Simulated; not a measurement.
# Sc4S4, PBE: a self-consistent calculation at fixed positions

Program: an electronic-structure code (development build), plane waves with its own PAW datasets. The cell is strained, with displaced atoms. It was generated, and needn't be a real material.

## Input

Lengths are in Å, energies in eV and positions fractional. Keys for the starting density, mixing and convergence are left out.

```yaml
crystal:
  lattice:
    - [-5.165455, -0.120871, -0.182225]
    - [0.182225, -0.069408, 5.040648]
    - [2.794711, 5.346994, 2.542029]
  atoms:
    - { symbol: Sc, position: [0.757461, 0.211263, 0.499314] }
    - { symbol: Sc, position: [0.292576, 0.777078, 0.484601] }
    - { symbol: Sc, position: [0.002879, 0.518266, 0.004273] }
    - { symbol: Sc, position: [0.538856, 0.96981, 0.016162] }
    - { symbol: S, position: [0.992623, 0.001106, 0.006041] }
    - { symbol: S, position: [0.476854, 0.518238, 0.020288] }
    - { symbol: S, position: [0.761313, 0.735997, 0.515399] }
    - { symbol: S, position: [0.260703, 0.203672, 0.547779] }
kpoints:
  mp_grid: { grid: [4, 4, 4], shift: [0.5, 0.5, 0.5] }
magnetization:
  spin_polarized: false
scf:
  occupations: { method: fermi_dirac }
  lower_state_search: "off"
hamiltonian:
  pseudopotentials: { kind: paw }
  xc: pbe
basis:
  ecutwfc: 420
```

## Result

- Free energy: -12164.7728 eV per cell, -1520.5966 eV per atom (its zero depends on the PAW datasets)
- Energy extrapolated to zero smearing: -12164.6775 eV per cell
- Valence electrons: 68
- k-points at the start of the run: 32
- Spin: not polarised

Electrons near each atom are the smooth valence density's integral over a sphere (radii in Å: Sc 1.40, S 1.32). The spheres may overlap, only waves up to 11 Å⁻¹ are summed, and the values aren't ionic charges.

| Atom | Electrons |
|---|---|
| Sc 1 | 9.81 |
| Sc 2 | 9.84 |
| Sc 3 | 9.78 |
| Sc 4 | 9.94 |
| S 5 | 5.62 |
| S 6 | 5.62 |
| S 7 | 5.64 |
| S 8 | 5.59 |

Long-wave Fourier components of the smooth valence density, as its integral over the cell times exp(-iG·r), in electrons:

| h k l | d, Å | Re | Im |
|---|---|---|---|
| 0 0 1 | 5.315 | 0.18 | -1.00 |
| 1 0 -1 | 4.725 | 1.95 | -0.20 |
| 0 1 0 | 4.599 | 4.28 | 3.34 |
| 1 0 0 | 4.551 | -1.55 | 1.74 |
| 0 1 1 | 4.496 | -2.51 | 2.53 |
| 1 -1 -1 | 3.736 | -0.27 | 0.05 |
| 1 1 0 | 3.475 | -0.68 | -0.87 |
| 1 -1 -2 | 3.075 | -14.5 | 6.97 |
| 1 -1 0 | 3.038 | -14.1 | 4.07 |
| 1 0 -2 | 2.987 | -1.29 | 0.80 |
| 1 1 -1 | 2.981 | -14.1 | 4.77 |
| 0 1 -1 | 2.938 | -4.43 | 2.10 |
| 0 1 2 | 2.858 | 1.18 | 1.99 |
| 1 0 1 | 2.857 | 1.62 | 1.59 |

This state isn't known to be the ground state.
